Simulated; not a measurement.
# Zn10Ho2, r2SCAN +U: a self-consistent calculation at fixed positions

Program: an electronic-structure code (development build), plane waves with its own PAW datasets. The cell is a known structure type with other elements put in, at an estimated volume. It was generated, and needn't be a real material.

## Input

Lengths are in Å, energies in eV and positions fractional. Keys for the starting density, mixing and convergence are left out.

```yaml
crystal:
  lattice:
    - [0.0, 9.039826, 0.0]
    - [5.219148, 0.0, 0.0]
    - [0.0, 0.0, 4.410859]
  atoms:
    - { symbol: Zn, position: [0.0, 0.5, 0.5] }
    - { symbol: Zn, position: [0.5, 0.0, 0.5] }
    - { symbol: Zn, position: [0.25, 0.25, 0.5] }
    - { symbol: Zn, position: [0.75, 0.75, 0.5] }
    - { symbol: Zn, position: [0.25, 0.75, 0.5] }
    - { symbol: Zn, position: [0.75, 0.25, 0.5] }
    - { symbol: Zn, position: [0.33335, 0.99995, 0.0] }
    - { symbol: Zn, position: [0.83335, 0.49995, 0.0] }
    - { symbol: Zn, position: [0.16665, 0.49995, 0.0] }
    - { symbol: Zn, position: [0.66665, 0.99995, 0.0] }
    - { symbol: Ho, position: [0.0, 0.0, 0.0], spin: 4.0 }
    - { symbol: Ho, position: [0.5, 0.5, 0.0], spin: 4.0 }
kpoints:
  mp_grid: { grid: [2, 4, 4], shift: [0.5, 0.5, 0.0] }
magnetization:
  spin_polarized: true
scf:
  occupations: { method: fermi_dirac }
hamiltonian:
  pseudopotentials: { kind: paw }
  xc: r2scan
  hubbard:
    projectors: all-electron-ortho-atomic
    sites: [{ species: Ho, l: f, u_eff: 3.27 }]
basis:
  ecutwfc: 500
```

## Result

- Free energy: -55923.9411 eV per cell, -4660.3284 eV per atom (its zero depends on the PAW datasets)
- Energy extrapolated to zero smearing: -55923.8682 eV per cell
- Valence electrons: 162
- k-points at the start of the run: 16 (the crystal's symmetry wasn't imposed)
- Spin: collinear
- Total spin moment of the cell: about 8.5 μB

Electrons near each atom are the smooth valence density's integral over a sphere (radii in Å: Zn 1.40, Ho 1.40). The spheres may overlap, only waves up to 11 Å⁻¹ are summed, and the values aren't ionic charges. The spin moments are the program's own, from other spheres that don't overlap.

| Atom | Electrons | Spin moment, μB |
|---|---|---|
| Zn 1 | 11.39 | 0.00 |
| Zn 2 | 11.39 | 0.00 |
| Zn 3 | 11.39 | 0.00 |
| Zn 4 | 11.39 | 0.00 |
| Zn 5 | 11.39 | 0.00 |
| Zn 6 | 11.39 | 0.00 |
| Zn 7 | 11.36 | 0.00 |
| Zn 8 | 11.36 | 0.00 |
| Zn 9 | 11.36 | 0.00 |
| Zn 10 | 11.36 | 0.00 |
| Ho 11 | 18.61 | 4.10 |
| Ho 12 | 18.61 | 4.10 |

Long-wave Fourier components of the smooth valence density, as the integral over the cell of the density times exp(-iG·r), in electrons:

| h k l | d, Å | Re | Im |
|---|---|---|---|
| 1 1 0 | 4.520 | -7.00 | -0.01 |
| 1 -1 0 | 4.520 | -7.00 | 0.01 |
| 2 0 0 | 4.520 | -7.02 | 0.00 |
| 0 0 1 | 4.411 | 12.8 | 0.00 |
| 1 1 1 | 3.157 | 27.5 | -0.01 |
| 1 1 -1 | 3.157 | 27.5 | -0.01 |
| 1 -1 1 | 3.157 | 27.5 | 0.01 |
| 1 -1 -1 | 3.157 | 27.5 | 0.01 |
| 2 0 1 | 3.157 | 27.5 | 0.00 |
| 2 0 -1 | 3.157 | 27.5 | 0.00 |
| 0 2 0 | 2.610 | 39.4 | 0.02 |
| 3 1 0 | 2.610 | 39.4 | 0.01 |
| 3 -1 0 | 2.610 | 39.4 | -0.01 |
| 2 2 0 | 2.260 | 49.1 | -0.01 |

This state isn't known to be the ground state. An open f shell has many self-consistent states, and a run often ends in a higher one.
